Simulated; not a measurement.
# Cs3N3O9, revPBE: a self-consistent calculation at fixed positions

Program: an electronic-structure code (development build), plane waves with its own PAW datasets. The cell is a slab in vacuum. It was generated, and needn't be a real material.

## Input

Lengths are in Å, energies in eV and positions fractional. Keys for the starting density, mixing and convergence are left out.

```yaml
crystal:
  lattice:
    - [4.449932, 0.0, 0.0]
    - [0.863004, -4.378187, 0.0]
    - [0.0, 0.0, 28.04238037]
  atoms:
    - { symbol: Cs, position: [0.620564, 0.66305, 0.39158659] }
    - { symbol: Cs, position: [0.793444, 0.83756, 0.54396583] }
    - { symbol: Cs, position: [0.921265, 0.029641, 0.69688736] }
    - { symbol: "N", position: [0.116917, 0.121355, 0.324749] }
    - { symbol: "N", position: [0.285273, 0.339693, 0.47798078] }
    - { symbol: "N", position: [0.426596, 0.48988, 0.62727648] }
    - { symbol: O, position: [0.371728, 0.962419, 0.30625119] }
    - { symbol: O, position: [0.525709, 0.164491, 0.45779423] }
    - { symbol: O, position: [0.672855, 0.353356, 0.6025411] }
    - { symbol: O, position: [0.029473, 0.066589, 0.36336203] }
    - { symbol: O, position: [0.199266, 0.219432, 0.51414966] }
    - { symbol: O, position: [0.371265, 0.395286, 0.67083624] }
    - { symbol: O, position: [0.977864, 0.382334, 0.30311264] }
    - { symbol: O, position: [0.115109, 0.531006, 0.45497538] }
    - { symbol: O, position: [0.284881, 0.713296, 0.60526198] }
kpoints:
  mp_grid: { grid: [4, 4, 1], shift: [0.5, 0.5, 0.0] }
magnetization:
  spin_polarized: false
scf:
  occupations: { method: fermi_dirac }
  lower_state_search: "off"
hamiltonian:
  pseudopotentials: { kind: paw }
  xc: revpbe
efield:
  axis: 3
  dipole_correction: true
basis:
  ecutwfc: 420
```

## Result

- Free energy: -23295.1507 eV per cell, -1553.0100 eV per atom (its zero depends on the PAW datasets)
- Energy extrapolated to zero smearing: -23295.0595 eV per cell
- Valence electrons: 96
- k-points at the start of the run: 8
- Spin: not polarised

Electrons near each atom are the smooth valence density's integral over a sphere (radii in Å: Cs 1.40, N 1.02, O 0.95). The spheres may overlap, only waves up to 11 Å⁻¹ are summed, and the values aren't ionic charges.

| Atom | Electrons |
|---|---|
| Cs 1 | 6.76 |
| Cs 2 | 6.77 |
| Cs 3 | 6.71 |
| N 4 | 6.46 |
| N 5 | 6.74 |
| N 6 | 6.32 |
| O 7 | 5.77 |
| O 8 | 5.86 |
| O 9 | 5.83 |
| O 10 | 6.12 |
| O 11 | 6.03 |
| O 12 | 5.85 |
| O 13 | 5.70 |
| O 14 | 6.07 |
| O 15 | 6.01 |

Long-wave Fourier components of the smooth valence density, as its integral over the cell times exp(-iG·r), in electrons:

| h k l | d, Å | Re | Im |
|---|---|---|---|
| 0 0 1 | 28.042 | -66.7 | -2.41 |
| 0 0 2 | 14.021 | 9.83 | 1.04 |
| 0 0 3 | 9.348 | 20.1 | 3.00 |
| 0 0 4 | 7.011 | -8.49 | -3.42 |
| 0 0 5 | 5.609 | -13.0 | -3.32 |
| 0 0 6 | 4.674 | 13.8 | 12.0 |
| 0 1 0 | 4.378 | -1.96 | -13.5 |
| 1 0 0 | 4.366 | 0.56 | -12.6 |
| 0 1 1 | 4.326 | 2.28 | 0.80 |
| 0 1 -1 | 4.326 | 6.41 | 16.4 |
| 1 0 1 | 4.314 | -0.71 | 0.75 |
| 1 0 -1 | 4.314 | 5.47 | 16.8 |
| 0 1 2 | 4.179 | -4.21 | 9.61 |
| 0 1 -2 | 4.179 | -9.39 | -10.3 |

This state isn't known to be the ground state.
